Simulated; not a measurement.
# Ga4Te8Sr2, PBE: a self-consistent calculation at fixed positions

Program: an electronic-structure code (development build), plane waves with its own PAW datasets. The cell is a slab in vacuum. It was generated, and needn't be a real material.

## Input

Lengths are in Å, energies in eV and positions fractional. Keys for the starting density, mixing and convergence are left out.

```yaml
crystal:
  lattice:
    - [6.572322, 0.0, 0.0]
    - [-3.230976, 5.856827, 0.0]
    - [0.0, 0.0, 19.421277]
  atoms:
    - { symbol: Ga, position: [0.317952, 0.687423, 0.539313] }
    - { symbol: Ga, position: [0.825087, 0.16932, 0.539427] }
    - { symbol: Ga, position: [0.785833, 0.206426, 0.243163] }
    - { symbol: Ga, position: [0.279347, 0.724671, 0.242753] }
    - { symbol: Te, position: [0.556549, 0.965312, 0.346082] }
    - { symbol: Te, position: [0.047846, 0.438377, 0.437256] }
    - { symbol: Te, position: [0.518417, 0.980823, 0.143117] }
    - { symbol: Te, position: [0.00133, 0.494225, 0.049521] }
    - { symbol: Te, position: [0.73137, 0.73086, 0.54045] }
    - { symbol: Te, position: [0.404913, 0.104601, 0.539511] }
    - { symbol: Te, position: [0.850758, 0.64166, 0.242944] }
    - { symbol: Te, position: [0.211671, 0.295279, 0.243715] }
    - { symbol: Sr, position: [0.549886, 0.450996, 0.389289] }
    - { symbol: Sr, position: [0.523116, 0.493343, 0.097778] }
kpoints:
  mp_grid: { grid: [3, 3, 1], shift: [0.0, 0.5, 0.0] }
magnetization:
  spin_polarized: false
scf:
  occupations: { method: fermi_dirac }
  lower_state_search: "off"
hamiltonian:
  pseudopotentials: { kind: paw }
  xc: pbe
basis:
  ecutwfc: 420
```

## Result

- Free energy: -78066.8830 eV per cell, -5576.2059 eV per atom (its zero depends on the PAW datasets)
- Energy extrapolated to zero smearing: -78066.7525 eV per cell
- Valence electrons: 200
- k-points at the start of the run: 5
- Spin: not polarised

Electrons near each atom are the smooth valence density's integral over a sphere (radii in Å: Ga 1.40, Te 1.40, Sr 1.40). The spheres may overlap, only waves up to 11 Å⁻¹ are summed, and the values aren't ionic charges.

| Atom | Electrons |
|---|---|
| Ga 1 | 11.95 |
| Ga 2 | 11.91 |
| Ga 3 | 12.13 |
| Ga 4 | 12.07 |
| Te 5 | 14.21 |
| Te 6 | 14.16 |
| Te 7 | 14.21 |
| Te 8 | 14.01 |
| Te 9 | 14.12 |
| Te 10 | 14.16 |
| Te 11 | 14.17 |
| Te 12 | 14.19 |
| Sr 13 | 8.00 |
| Sr 14 | 7.97 |

Long-wave Fourier components of the smooth valence density, as its integral over the cell times exp(-iG·r), in electrons:

| h k l | d, Å | Re | Im |
|---|---|---|---|
| 0 0 1 | 19.421 | -51.1 | -91.1 |
| 0 0 2 | 9.711 | 12.2 | -29.3 |
| 0 0 3 | 6.474 | -38.6 | 37.8 |
| 0 1 0 | 5.857 | -15.1 | -0.11 |
| 1 0 0 | 5.755 | -14.9 | 8.94 |
| 1 -1 0 | 5.709 | -45.6 | 21.8 |
| 0 1 1 | 5.607 | -15.3 | 9.59 |
| 0 1 -1 | 5.607 | -7.83 | -10.5 |
| 1 0 1 | 5.518 | 13.7 | 1.47 |
| 1 0 -1 | 5.518 | 10.0 | -10.4 |
| 1 -1 1 | 5.477 | 10.7 | 12.1 |
| 1 -1 -1 | 5.477 | -9.59 | -35.9 |
| 0 1 2 | 5.015 | -4.11 | -4.10 |
| 0 1 -2 | 5.015 | -17.4 | 6.55 |

This state isn't known to be the ground state.
